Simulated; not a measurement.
# K2Se4Cr2, r2SCAN: a self-consistent calculation at fixed positions

Program: an electronic-structure code (development build), plane waves with its own PAW datasets. The cell is a known structure type with other elements put in, at an estimated volume. It was generated, and needn't be a real material.

## Input

Lengths are in Å, energies in eV and positions fractional. Keys for the starting density, mixing and convergence are left out.

```yaml
crystal:
  lattice:
    - [3.485728, 0.0, 0.0]
    - [-1.742864, 3.018731, 0.0]
    - [0.0, 0.0, 17.068047]
  atoms:
    - { symbol: K, position: [0.0, 0.0, 0.0] }
    - { symbol: K, position: [0.0, 0.0, 0.5] }
    - { symbol: Se, position: [0.3333, 0.6667, 0.152] }
    - { symbol: Se, position: [0.6666, 0.3333, 0.652] }
    - { symbol: Se, position: [0.3333, 0.6667, 0.348] }
    - { symbol: Se, position: [0.6667, 0.3334, 0.848] }
    - { symbol: Cr, position: [0.0, 0.0, 0.25] }
    - { symbol: Cr, position: [0.0, 0.0, 0.75] }
kpoints:
  mp_grid: { grid: [6, 6, 1], shift: [0.0, 0.0, 0.0] }
magnetization:
  spin_polarized: false
scf:
  occupations: { method: fermi_dirac, width: 0.0236 }
  lower_state_search: "off"
hamiltonian:
  pseudopotentials: { kind: paw }
  xc: r2scan
basis:
  ecutwfc: 500
```

## Result

- Free energy: -31765.8059 eV per cell, -3970.7257 eV per atom (its zero depends on the PAW datasets)
- Energy extrapolated to zero smearing: -31765.7916 eV per cell
- Valence electrons: 110
- k-points at the start of the run: 13
- Spin: not polarised

Electrons near each atom are the smooth valence density's integral over a sphere (radii in Å: K 1.40, Se 1.40, Cr 1.40). The spheres may overlap, only waves up to 11 Å⁻¹ are summed, and the values aren't ionic charges.

| Atom | Electrons |
|---|---|
| K 1 | 7.89 |
| K 2 | 7.89 |
| Se 3 | 15.05 |
| Se 4 | 15.05 |
| Se 5 | 15.05 |
| Se 6 | 15.05 |
| Cr 7 | 13.12 |
| Cr 8 | 13.12 |

Long-wave Fourier components of the smooth valence density, as its integral over the cell times exp(-iG·r), in electrons:

| h k l | d, Å | Re | Im |
|---|---|---|---|
| 0 0 2 | 8.534 | -30.4 | 0.00 |
| 0 0 4 | 4.267 | -5.80 | 0.00 |
| 0 1 0 | 3.019 | 7.02 | 0.00 |
| 1 0 0 | 3.019 | 7.02 | 0.00 |
| 1 -1 0 | 3.019 | 7.03 | -0.01 |
| 0 1 1 | 2.973 | 30.7 | 0.00 |
| 0 1 -1 | 2.973 | -30.7 | 0.01 |
| 1 0 1 | 2.973 | -30.7 | 0.00 |
| 1 0 -1 | 2.973 | 30.7 | 0.01 |
| 1 -1 1 | 2.973 | 30.7 | 0.01 |
| 1 -1 -1 | 2.973 | -30.7 | -0.01 |
| 0 1 2 | 2.846 | -1.40 | -0.01 |
| 0 1 -2 | 2.846 | -1.40 | 0.00 |
| 1 0 2 | 2.846 | -1.40 | 0.01 |

This state isn't known to be the ground state.
